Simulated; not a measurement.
# YbSbO6BaSr, r2SCAN: a self-consistent calculation at fixed positions

Program: an electronic-structure code (development build), plane waves with its own PAW datasets. The cell is a crystal's, with a point defect. It was generated, and needn't be a real material.

## Input

Lengths are in Å, energies in eV and positions fractional. Keys for the starting density, mixing and convergence are left out.

```yaml
crystal:
  lattice:
    - [0.034559, 4.192773, 4.035828]
    - [4.225458, -0.040524, 4.110911]
    - [4.106013, 4.14841, 0.078922]
  atoms:
    - { symbol: Yb, position: [0.53035, 0.455838, 0.517828] }
    - { symbol: Sb, position: [0.038321, 0.040085, 0.936833] }
    - { symbol: O, position: [0.758722, 0.187113, 0.265857] }
    - { symbol: O, position: [0.265169, 0.753867, 0.209812] }
    - { symbol: O, position: [0.247342, 0.808574, 0.725444] }
    - { symbol: O, position: [0.776317, 0.257865, 0.728372] }
    - { symbol: O, position: [0.25453, 0.237493, 0.758887] }
    - { symbol: O, position: [0.77358, 0.803009, 0.24239] }
    - { symbol: Ba, position: [0.297518, 0.202832, 0.27752] }
    - { symbol: Sr, position: [0.767294, 0.779941, 0.712427] }
kpoints:
  mp_grid: { grid: [4, 4, 4], shift: [0.5, 0.5, 0.0] }
magnetization:
  spin_polarized: false
scf:
  occupations: { method: fermi_dirac }
  lower_state_search: standard
hamiltonian:
  pseudopotentials: { kind: paw }
  xc: r2scan
basis:
  ecutwfc: 500
```

## Result

- Free energy: -33243.9818 eV per cell, -3324.3982 eV per atom (its zero depends on the PAW datasets)
- Energy extrapolated to zero smearing: -33243.8488 eV per cell
- Valence electrons: 95
- k-points at the start of the run: 32
- Spin: not polarised

Electrons near each atom are the smooth valence density's integral over a sphere (radii in Å: Yb 1.40, Sb 1.40, O 0.95, Ba 1.40, Sr 1.40). The spheres may overlap, only waves up to 11 Å⁻¹ are summed, and the values aren't ionic charges.

| Atom | Electrons |
|---|---|
| Yb 1 | 22.59 |
| Sb 2 | 14.73 |
| O 3 | 5.78 |
| O 4 | 5.68 |
| O 5 | 5.86 |
| O 6 | 5.87 |
| O 7 | 6.07 |
| O 8 | 5.71 |
| Ba 9 | 7.48 |
| Sr 10 | 8.00 |

Long-wave Fourier components of the smooth valence density, as its integral over the cell times exp(-iG·r), in electrons:

| h k l | d, Å | Re | Im |
|---|---|---|---|
| 0 1 0 | 4.851 | 1.24 | -7.62 |
| 1 1 1 | 4.790 | -2.06 | -1.73 |
| 1 0 0 | 4.732 | -8.18 | 1.84 |
| 0 0 1 | 4.666 | -12.1 | 7.04 |
| 1 0 1 | 4.190 | 28.2 | -3.93 |
| 0 1 1 | 4.146 | 28.4 | 3.65 |
| 1 1 0 | 4.032 | 27.4 | -1.16 |
| 1 -1 0 | 2.978 | 22.2 | -7.34 |
| 1 2 1 | 2.946 | 25.1 | 2.88 |
| 1 1 2 | 2.917 | 22.6 | -4.32 |
| 2 1 1 | 2.908 | 22.7 | -4.91 |
| 0 1 -1 | 2.903 | 19.1 | 3.59 |
| 1 0 -1 | 2.837 | 20.4 | -9.74 |
| 1 -1 1 | 2.537 | -2.93 | 12.9 |

This state isn't known to be the ground state.
